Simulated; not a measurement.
# La8Br4, a composed functional: a self-consistent calculation at fixed positions

Program: an electronic-structure code (development build), plane waves with its own PAW datasets. The cell is a known structure type with other elements put in, then strained and with its atoms displaced. It was generated, and needn't be a real material.

## Input

Lengths are in Å, energies in eV and positions fractional. Keys for the starting density, mixing and convergence are left out.

```yaml
crystal:
  lattice:
    - [7.66276, -0.016573, -0.017835]
    - [-3.659272, 6.654684, -0.018103]
    - [-0.255601, -2.439059, 7.222749]
  atoms:
    - { symbol: La, position: [0.360512, 0.488592, 0.193344] }
    - { symbol: La, position: [0.660997, 0.522002, 0.787392] }
    - { symbol: Br, position: [0.278158, 0.304531, 0.490892] }
    - { symbol: Br, position: [0.700545, 0.68406, 0.503851] }
    - { symbol: La, position: [0.365405, 0.001376, 0.254434] }
    - { symbol: La, position: [0.631844, 0.013652, 0.779046] }
    - { symbol: La, position: [0.139347, 0.003783, 0.696935] }
    - { symbol: La, position: [0.86051, 0.021654, 0.290895] }
    - { symbol: La, position: [0.126403, 0.497296, 0.714831] }
    - { symbol: La, position: [0.869031, 0.499613, 0.283327] }
    - { symbol: Br, position: [0.293789, 0.75474, 0.505409] }
    - { symbol: Br, position: [0.702428, 0.258686, 0.507536] }
kpoints:
  mp_grid: { grid: [3, 3, 3], shift: [0.0, 0.5, 0.5] }
magnetization:
  spin_polarized: false
scf:
  occupations: { method: fermi_dirac, width: 0.0212 }
  lower_state_search: "off"
hamiltonian:
  pseudopotentials: { kind: paw }
  xc: { exchange: r2scan, correlation: pbesol }
basis:
  ecutwfc: 500
```

## Result

- Free energy: -61400.7926 eV per cell, -5116.7327 eV per atom (its zero depends on the PAW datasets)
- Energy extrapolated to zero smearing: -61400.7853 eV per cell
- Valence electrons: 116
- k-points at the start of the run: 14
- Spin: not polarised

Electrons near each atom are the smooth valence density's integral over a sphere (radii in Å: La 1.40, Br 1.40). The spheres may overlap, only waves up to 11 Å⁻¹ are summed, and the values aren't ionic charges.

| Atom | Electrons |
|---|---|
| La 1 | 8.27 |
| La 2 | 8.35 |
| Br 3 | 6.53 |
| Br 4 | 6.50 |
| La 5 | 8.34 |
| La 6 | 8.27 |
| La 7 | 8.31 |
| La 8 | 8.30 |
| La 9 | 8.40 |
| La 10 | 8.38 |
| Br 11 | 6.54 |
| Br 12 | 6.62 |

Long-wave Fourier components of the smooth valence density, as its integral over the cell times exp(-iG·r), in electrons:

| h k l | d, Å | Re | Im |
|---|---|---|---|
| 0 0 1 | 7.212 | -26.1 | 0.24 |
| 1 0 0 | 6.579 | -4.67 | 0.54 |
| 1 -1 0 | 6.503 | -1.67 | -0.56 |
| 0 1 0 | 6.289 | -4.37 | -1.93 |
| 0 1 -1 | 5.751 | 1.61 | 0.90 |
| 1 0 -1 | 5.412 | -1.84 | 0.74 |
| 1 -1 1 | 5.214 | 2.18 | 1.61 |
| 1 -1 -1 | 4.519 | 0.30 | 2.22 |
| 1 0 1 | 4.449 | -3.92 | 1.63 |
| 0 1 1 | 4.124 | -1.80 | -0.05 |
| 2 -1 0 | 3.829 | 3.22 | -0.22 |
| 1 1 -1 | 3.783 | -1.38 | 3.55 |
| 1 1 0 | 3.698 | -0.55 | -1.99 |
| 1 -2 1 | 3.686 | -2.30 | 0.79 |

This state isn't known to be the ground state.
